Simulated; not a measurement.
# Eu3HgCo, a composed functional: a self-consistent calculation at fixed positions

Program: an electronic-structure code (development build), plane waves with its own PAW datasets. The cell is disordered. It was generated, and needn't be a real material.

## Input

Lengths are in Å, energies in eV and positions fractional. Keys for the starting density, mixing and convergence are left out.

```yaml
crystal:
  lattice:
    - [4.358746, 0.252308, -2.570231]
    - [0.018099, 5.557762, -0.150453]
    - [0.473332, -0.021184, 5.268008]
  atoms:
    - { symbol: Eu, position: [0.247944, 0.014731, 0.487243] }
    - { symbol: Eu, position: [0.674677, 0.648621, 0.939345] }
    - { symbol: Eu, position: [0.691678, 0.330084, 0.427901] }
    - { symbol: Hg, position: [0.163276, 0.171683, 0.958724] }
    - { symbol: Co, position: [0.177266, 0.531488, 0.434255] }
kpoints:
  mp_grid: { grid: [4, 3, 4], shift: [0.0, 0.5, 0.0] }
magnetization:
  spin_polarized: false
scf:
  occupations: { method: fermi_dirac }
  lower_state_search: standard
hamiltonian:
  pseudopotentials: { kind: paw }
  xc: { exchange: r2scan, correlation: pbesol }
basis:
  ecutwfc: 500
```

## Result

- Free energy: -45327.6068 eV per cell, -9065.5214 eV per atom (its zero depends on the PAW datasets)
- Energy extrapolated to zero smearing: -45327.4493 eV per cell
- Valence electrons: 88
- k-points at the start of the run: 26
- Spin: not polarised

Electrons near each atom are the smooth valence density's integral over a sphere (radii in Å: Eu 1.40, Hg 1.40, Co 1.39). The spheres may overlap, only waves up to 11 Å⁻¹ are summed, and the values aren't ionic charges.

| Atom | Electrons |
|---|---|
| Eu 1 | 14.94 |
| Eu 2 | 14.77 |
| Eu 3 | 14.96 |
| Hg 4 | 18.80 |
| Co 5 | 16.64 |

Long-wave Fourier components of the smooth valence density, as its integral over the cell times exp(-iG·r), in electrons:

| h k l | d, Å | Re | Im |
|---|---|---|---|
| 0 1 0 | 5.548 | -8.21 | -14.5 |
| 0 0 1 | 4.779 | -10.6 | -3.75 |
| 1 0 0 | 4.570 | 4.71 | -16.7 |
| 1 0 -1 | 4.364 | 2.41 | 11.9 |
| 1 1 0 | 3.634 | -5.69 | -21.6 |
| 0 1 -1 | 3.625 | 10.0 | -2.91 |
| 0 1 1 | 3.616 | 3.36 | 9.52 |
| 1 1 -1 | 3.532 | -27.6 | -14.0 |
| 1 -1 0 | 3.429 | 10.3 | -9.08 |
| 1 -1 -1 | 3.336 | 34.6 | -6.57 |
| 0 2 0 | 2.774 | 5.93 | -17.0 |
| 1 0 1 | 2.765 | -1.84 | 8.37 |
| 1 0 -2 | 2.629 | 1.57 | -14.9 |
| 2 0 -1 | 2.524 | 11.7 | -4.96 |

This state isn't known to be the ground state.
